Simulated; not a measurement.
# Ti4Zr6Ga6, r2SCAN: a self-consistent calculation at fixed positions

Program: an electronic-structure code (development build), plane waves with its own PAW datasets. The cell is strained, with displaced atoms. It was generated, and needn't be a real material.

## Input

Lengths are in Å, energies in eV and positions fractional. Keys for the starting density, mixing and convergence are left out.

```yaml
crystal:
  lattice:
    - [8.079654, -0.027356, -0.091579]
    - [-4.063518, 6.930458, 0.034961]
    - [-0.063693, -0.008696, 5.647307]
  atoms:
    - { symbol: Ti, position: [0.324074, 0.657889, 0.986679] }
    - { symbol: Ti, position: [0.665287, 0.341628, 0.516833] }
    - { symbol: Ti, position: [0.676229, 0.341021, 0.98096] }
    - { symbol: Ti, position: [0.328568, 0.660288, 0.498392] }
    - { symbol: Zr, position: [0.225625, 0.980114, 0.256801] }
    - { symbol: Zr, position: [0.232011, 0.246896, 0.755271] }
    - { symbol: Zr, position: [0.98766, 0.223854, 0.220046] }
    - { symbol: Zr, position: [0.743734, 0.973448, 0.731017] }
    - { symbol: Zr, position: [0.747636, 0.750088, 0.225052] }
    - { symbol: Zr, position: [0.991892, 0.76874, 0.732577] }
    - { symbol: Ga, position: [0.59755, 0.004762, 0.242901] }
    - { symbol: Ga, position: [0.617006, 0.619036, 0.745244] }
    - { symbol: Ga, position: [0.003824, 0.604172, 0.243141] }
    - { symbol: Ga, position: [0.385139, 0.004412, 0.766129] }
    - { symbol: Ga, position: [0.383904, 0.369488, 0.253463] }
    - { symbol: Ga, position: [0.983609, 0.3822, 0.752867] }
kpoints:
  mp_grid: { grid: [3, 3, 3], shift: [0.0, 0.5, 0.0] }
magnetization:
  spin_polarized: false
scf:
  occupations: { method: fermi_dirac, width: 0.0499 }
  lower_state_search: "off"
hamiltonian:
  pseudopotentials: { kind: paw }
  xc: r2scan
basis:
  ecutwfc: 500
```

## Result

- Free energy: -57937.0617 eV per cell, -3621.0664 eV per atom (its zero depends on the PAW datasets)
- Energy extrapolated to zero smearing: -57937.0077 eV per cell
- Valence electrons: 198
- k-points at the start of the run: 14
- Spin: not polarised

Electrons near each atom are the smooth valence density's integral over a sphere (radii in Å: Ti 1.40, Zr 1.40, Ga 1.40). The spheres may overlap, only waves up to 11 Å⁻¹ are summed, and the values aren't ionic charges.

| Atom | Electrons |
|---|---|
| Ti 1 | 10.65 |
| Ti 2 | 10.70 |
| Ti 3 | 10.73 |
| Ti 4 | 10.65 |
| Zr 5 | 9.92 |
| Zr 6 | 9.88 |
| Zr 7 | 9.87 |
| Zr 8 | 9.95 |
| Zr 9 | 9.87 |
| Zr 10 | 9.95 |
| Ga 11 | 12.24 |
| Ga 12 | 12.46 |
| Ga 13 | 12.31 |
| Ga 14 | 12.26 |
| Ga 15 | 12.25 |
| Ga 16 | 12.31 |

Long-wave Fourier components of the smooth valence density, as its integral over the cell times exp(-iG·r), in electrons:

| h k l | d, Å | Re | Im |
|---|---|---|---|
| 1 -1 0 | 6.997 | -10.4 | -1.50 |
| 1 0 0 | 6.955 | -10.2 | 1.29 |
| 0 1 0 | 6.917 | -11.2 | 1.02 |
| 0 0 1 | 5.646 | 2.77 | 3.20 |
| 1 -1 -1 | 4.433 | -1.28 | 0.05 |
| 1 0 -1 | 4.429 | 4.87 | 1.14 |
| 0 1 -1 | 4.381 | 0.54 | 0.13 |
| 0 1 1 | 4.367 | -0.11 | -3.51 |
| 1 -1 1 | 4.356 | -1.81 | 2.94 |
| 1 0 1 | 4.339 | -2.23 | -0.79 |
| 2 -1 0 | 4.039 | -6.10 | 1.05 |
| 1 -2 0 | 4.016 | -4.16 | -1.21 |
| 1 1 0 | 3.993 | -7.85 | -2.14 |
| 2 -2 0 | 3.498 | -0.30 | 0.59 |

This state isn't known to be the ground state.
